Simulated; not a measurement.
# ErTe, PBE: a self-consistent calculation at fixed positions

Program: an electronic-structure code (development build), plane waves with its own PAW datasets. The cell is a known structure type with other elements put in, at an estimated volume. It was generated, and needn't be a real material.

## Input

Lengths are in Å, energies in eV and positions fractional. Keys for the starting density, mixing and convergence are left out.

```yaml
crystal:
  lattice:
    - [0.0, 3.155947, 3.155947]
    - [3.155947, 0.0, 3.155947]
    - [3.155947, 3.155947, 0.0]
  atoms:
    - { symbol: Er, position: [0.0, 0.0, 0.0] }
    - { symbol: Te, position: [0.5, 0.5, 0.5] }
kpoints:
  mp_grid: { grid: [5, 5, 5], shift: [0.0, 0.0, 0.0] }
magnetization:
  spin_polarized: false
scf:
  occupations: { method: fermi_dirac, width: 0.0744 }
  lower_state_search: "off"
hamiltonian:
  pseudopotentials: { kind: paw }
  xc: pbe
basis:
  ecutwfc: 420
```

## Result

- Free energy: -19069.1302 eV per cell, -9534.5651 eV per atom (its zero depends on the PAW datasets)
- Energy extrapolated to zero smearing: -19068.9260 eV per cell
- Valence electrons: 38
- k-points at the start of the run: 10
- Spin: not polarised

Electrons near each atom are the smooth valence density's integral over a sphere (radii in Å: Er 1.40, Te 1.40). The spheres may overlap, only waves up to 11 Å⁻¹ are summed, and the values aren't ionic charges.

| Atom | Electrons |
|---|---|
| Er 1 | 19.96 |
| Te 2 | 14.26 |

Long-wave Fourier components of the smooth valence density, as its integral over the cell times exp(-iG·r), in electrons:

| h k l | d, Å | Re | Im |
|---|---|---|---|
| 0 1 0 | 3.644 | 5.27 | 0.00 |
| 1 0 0 | 3.644 | 5.27 | 0.00 |
| 0 0 1 | 3.644 | 5.27 | 0.00 |
| 1 1 1 | 3.644 | 5.27 | 0.00 |
| 0 1 1 | 3.156 | 24.9 | 0.00 |
| 1 0 1 | 3.156 | 24.9 | 0.00 |
| 1 1 0 | 3.156 | 24.9 | 0.00 |
| 1 -1 0 | 2.232 | 18.5 | 0.00 |
| 0 1 -1 | 2.232 | 18.5 | 0.00 |
| 1 0 -1 | 2.232 | 18.5 | 0.00 |
| 1 2 1 | 2.232 | 18.5 | 0.00 |
| 2 1 1 | 2.232 | 18.5 | 0.00 |
| 1 1 2 | 2.232 | 18.5 | 0.00 |
| 0 2 1 | 1.903 | 4.24 | 0.00 |

This state isn't known to be the ground state.
